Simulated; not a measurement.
# CoPt3Ir6Hf2, a composed functional: a self-consistent calculation at fixed positions

Program: an electronic-structure code (development build), plane waves with its own PAW datasets. The cell is a stack of two films. It was generated, and needn't be a real material.

## Input

Lengths are in Å, energies in eV and positions fractional. Keys for the starting density, mixing and convergence are left out.

```yaml
crystal:
  lattice:
    - [3.854286, 0.017169, -0.004602]
    - [-0.017169, -3.862014, -0.012329]
    - [-0.014887, 0.039888, 12.63639]
  atoms:
    - { symbol: Co, position: [0.169081, 0.117045, 0.233828] }
    - { symbol: Pt, position: [0.667307, 0.055563, 0.074621] }
    - { symbol: Pt, position: [0.169861, 0.598064, 0.068783] }
    - { symbol: Pt, position: [0.671716, 0.648807, 0.211942] }
    - { symbol: Ir, position: [0.378582, 0.768023, 0.407939] }
    - { symbol: Ir, position: [0.407375, 0.740357, 0.740191] }
    - { symbol: Ir, position: [0.870573, 0.265257, 0.41013] }
    - { symbol: Ir, position: [0.816856, 0.28358, 0.724656] }
    - { symbol: Ir, position: [0.329364, 0.27758, 0.561421] }
    - { symbol: Ir, position: [0.360433, 0.310347, 0.894045] }
    - { symbol: Hf, position: [0.856574, 0.761702, 0.570869] }
    - { symbol: Hf, position: [0.839731, 0.771069, 0.899019] }
kpoints:
  mp_grid: { grid: [5, 5, 2], shift: [0.0, 0.5, 0.5] }
magnetization:
  spin_polarized: false
scf:
  occupations: { method: fermi_dirac }
  lower_state_search: "off"
hamiltonian:
  pseudopotentials: { kind: paw }
  xc: { exchange: { pbe: 0.59, rpbe: 0.41 }, correlation: lyp }
basis:
  ecutwfc: 420
```

## Result

- Free energy: -145662.6679 eV per cell, -12138.5557 eV per atom (its zero depends on the PAW datasets)
- Energy extrapolated to zero smearing: -145662.4457 eV per cell
- Valence electrons: 225
- k-points at the start of the run: 25
- Spin: not polarised

Electrons near each atom are the smooth valence density's integral over a sphere (radii in Å: Co 1.39, Pt 1.40, Ir 1.40, Hf 1.40). The spheres may overlap, only waves up to 11 Å⁻¹ are summed, and the values aren't ionic charges.

| Atom | Electrons |
|---|---|
| Co 1 | 16.52 |
| Pt 2 | 17.35 |
| Pt 3 | 17.27 |
| Pt 4 | 17.19 |
| Ir 5 | 16.02 |
| Ir 6 | 16.35 |
| Ir 7 | 16.06 |
| Ir 8 | 16.30 |
| Ir 9 | 16.24 |
| Ir 10 | 16.29 |
| Hf 11 | 24.41 |
| Hf 12 | 24.44 |

Long-wave Fourier components of the smooth valence density, as its integral over the cell times exp(-iG·r), in electrons:

| h k l | d, Å | Re | Im |
|---|---|---|---|
| 0 0 1 | 12.636 | 1.17 | 8.37 |
| 0 0 2 | 6.318 | 9.49 | -6.52 |
| 0 0 3 | 4.212 | -17.5 | 11.3 |
| 0 1 0 | 3.862 | -1.36 | 21.1 |
| 1 0 0 | 3.854 | 4.39 | 16.7 |
| 0 1 -1 | 3.700 | 7.10 | 14.2 |
| 1 0 -1 | 3.689 | 7.77 | 2.06 |
| 0 1 1 | 3.687 | -7.18 | -2.88 |
| 1 0 1 | 3.684 | -15.7 | 0.67 |
| 0 1 -2 | 3.304 | -2.52 | 9.07 |
| 1 0 -2 | 3.294 | 5.72 | 4.94 |
| 1 0 2 | 3.287 | 11.2 | 1.54 |
| 0 1 2 | 3.286 | 0.62 | 7.58 |
| 0 0 4 | 3.159 | -9.35 | 3.79 |

This state isn't known to be the ground state.
